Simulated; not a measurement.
# Bi4O8Cd4, BLYP: a self-consistent calculation at fixed positions

Program: an electronic-structure code (development build), plane waves with its own PAW datasets. The cell is a known structure type with other elements put in, at an estimated volume. It was generated, and needn't be a real material.

## Input

Lengths are in Å, energies in eV and positions fractional. Keys for the starting density, mixing and convergence are left out.

```yaml
crystal:
  lattice:
    - [3.616348, 0.0, 0.0]
    - [0.0, 6.094436, 0.0]
    - [0.0, 0.0, 11.807476]
  atoms:
    - { symbol: Bi, position: [0.25, 0.1046, 0.1424] }
    - { symbol: Bi, position: [0.75, 0.3954, 0.6424] }
    - { symbol: Bi, position: [0.75, 0.8954, 0.8576] }
    - { symbol: Bi, position: [0.25, 0.6046, 0.3576] }
    - { symbol: O, position: [0.25, 0.236, 0.47] }
    - { symbol: O, position: [0.75, 0.264, 0.97] }
    - { symbol: O, position: [0.75, 0.764, 0.53] }
    - { symbol: O, position: [0.25, 0.736, 0.03] }
    - { symbol: O, position: [0.25, 0.651, 0.748] }
    - { symbol: O, position: [0.75, 0.849, 0.248] }
    - { symbol: O, position: [0.75, 0.349, 0.252] }
    - { symbol: O, position: [0.25, 0.151, 0.752] }
    - { symbol: Cd, position: [0.25, 0.9041, 0.6074] }
    - { symbol: Cd, position: [0.75, 0.5959, 0.1074] }
    - { symbol: Cd, position: [0.75, 0.0959, 0.3926] }
    - { symbol: Cd, position: [0.25, 0.4041, 0.8926] }
kpoints:
  mp_grid: { grid: [5, 3, 2], shift: [0.0, 0.0, 0.0] }
magnetization:
  spin_polarized: false
scf:
  occupations: { method: fermi_dirac, width: 0.1181 }
  lower_state_search: "off"
hamiltonian:
  pseudopotentials: { kind: paw }
  xc: blyp
basis:
  ecutwfc: 420
```

## Result

- Free energy: -87326.9349 eV per cell, -5457.9334 eV per atom (its zero depends on the PAW datasets)
- Energy extrapolated to zero smearing: -87326.8033 eV per cell
- Valence electrons: 188
- k-points at the start of the run: 12
- Spin: not polarised

Electrons near each atom are the smooth valence density's integral over a sphere (radii in Å: Bi 1.40, O 0.95, Cd 1.40). The spheres may overlap, only waves up to 11 Å⁻¹ are summed, and the values aren't ionic charges.

| Atom | Electrons |
|---|---|
| Bi 1 | 12.54 |
| Bi 2 | 12.54 |
| Bi 3 | 12.54 |
| Bi 4 | 12.54 |
| O 5 | 5.55 |
| O 6 | 5.55 |
| O 7 | 5.55 |
| O 8 | 5.55 |
| O 9 | 5.55 |
| O 10 | 5.55 |
| O 11 | 5.55 |
| O 12 | 5.55 |
| Cd 13 | 18.82 |
| Cd 14 | 18.82 |
| Cd 15 | 18.82 |
| Cd 16 | 18.82 |

Long-wave Fourier components of the smooth valence density, as its integral over the cell times exp(-iG·r), in electrons:

| h k l | d, Å | Re | Im |
|---|---|---|---|
| 0 0 2 | 5.904 | 3.42 | 0.00 |
| 0 1 1 | 5.416 | -23.0 | 0.00 |
| 0 1 -1 | 5.416 | -23.0 | 0.00 |
| 0 1 2 | 4.240 | 18.8 | 0.00 |
| 0 1 -2 | 4.240 | -18.8 | 0.00 |
| 1 0 1 | 3.458 | 24.6 | 0.00 |
| 1 0 -1 | 3.458 | -24.6 | 0.00 |
| 0 1 3 | 3.306 | -5.71 | 0.00 |
| 0 1 -3 | 3.306 | -5.71 | 0.00 |
| 0 2 0 | 3.047 | 3.69 | 0.00 |
| 1 1 1 | 3.007 | -18.3 | 0.00 |
| 1 1 -1 | 3.007 | -18.3 | 0.00 |
| 1 -1 1 | 3.007 | 18.3 | 0.00 |
| 1 -1 -1 | 3.007 | 18.3 | 0.00 |

This state isn't known to be the ground state.
